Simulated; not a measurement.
# Tb2Bi2, PBE: a self-consistent calculation at fixed positions

Program: an electronic-structure code (development build), plane waves with its own PAW datasets. The cell matches entry 9008734 of the Crystallography Open Database, at 1.024 times its volume per atom.

## Input

Lengths are in Å, energies in eV and positions fractional. Keys for the starting density, mixing and convergence are left out.

```yaml
crystal:
  lattice:
    - [3.16463724, 3.16463724, 6.32927448]
    - [-3.16463724, 3.16463724, 0.0]
    - [3.16463724, 3.16463724, 0.0]
  atoms:
    - { symbol: Tb, position: [0.0, 0.0, 0.0] }
    - { symbol: Tb, position: [0.5, 0.5, 0.0] }
    - { symbol: Bi, position: [0.0, 0.5, 0.5] }
    - { symbol: Bi, position: [0.5, 0.0, 0.5] }
kpoints:
  mp_grid: { grid: [3, 4, 5], shift: [0.0, 0.0, 0.0] }
magnetization:
  spin_polarized: true
scf:
  occupations: { method: fermi_dirac }
hamiltonian:
  pseudopotentials: { kind: paw }
  xc: pbe
basis:
  ecutwfc: 420
```

## Result

- Free energy: -44684.1828 eV per cell, -11171.0457 eV per atom (its zero depends on the PAW datasets)
- Energy extrapolated to zero smearing: -44684.0372 eV per cell
- Valence electrons: 68
- k-points at the start of the run: 24
- Spin: collinear
- Total spin moment of the cell: about 11.8 μB

Electrons near each atom are the smooth valence density's integral over a sphere (radii in Å: Tb 1.40, Bi 1.40). The spheres may overlap, only waves up to 11 Å⁻¹ are summed, and the values aren't ionic charges. The spin moments are the program's own, from other spheres that don't overlap.

| Atom | Electrons | Spin moment, μB |
|---|---|---|
| Tb 1 | 16.71 | 5.83 |
| Tb 2 | 16.71 | 5.83 |
| Bi 3 | 13.09 | -0.02 |
| Bi 4 | 13.09 | -0.02 |

Long-wave Fourier components of the smooth valence density, as its integral over the cell times exp(-iG·r), in electrons:

| h k l | d, Å | Re | Im |
|---|---|---|---|
| 0 0 1 | 3.654 | 7.10 | 0.00 |
| 1 1 0 | 3.654 | 7.09 | 0.00 |
| 1 -1 0 | 3.654 | 7.09 | 0.00 |
| 2 0 1 | 3.654 | 7.09 | 0.00 |
| 1 1 1 | 3.165 | 40.7 | 0.00 |
| 1 -1 1 | 3.165 | 40.7 | 0.00 |
| 2 0 0 | 3.165 | 40.7 | 0.00 |
| 0 2 0 | 2.238 | 28.1 | 0.00 |
| 1 1 -1 | 2.238 | 28.1 | 0.00 |
| 1 -1 -1 | 2.238 | 28.1 | 0.00 |
| 2 0 2 | 2.238 | 28.1 | 0.00 |
| 3 1 1 | 2.238 | 28.1 | 0.00 |
| 3 -1 1 | 2.238 | 28.1 | 0.00 |
| 4 0 1 | 1.908 | 6.61 | 0.00 |

This state isn't known to be the ground state. An open f shell has many self-consistent states, and a run often ends in a higher one.
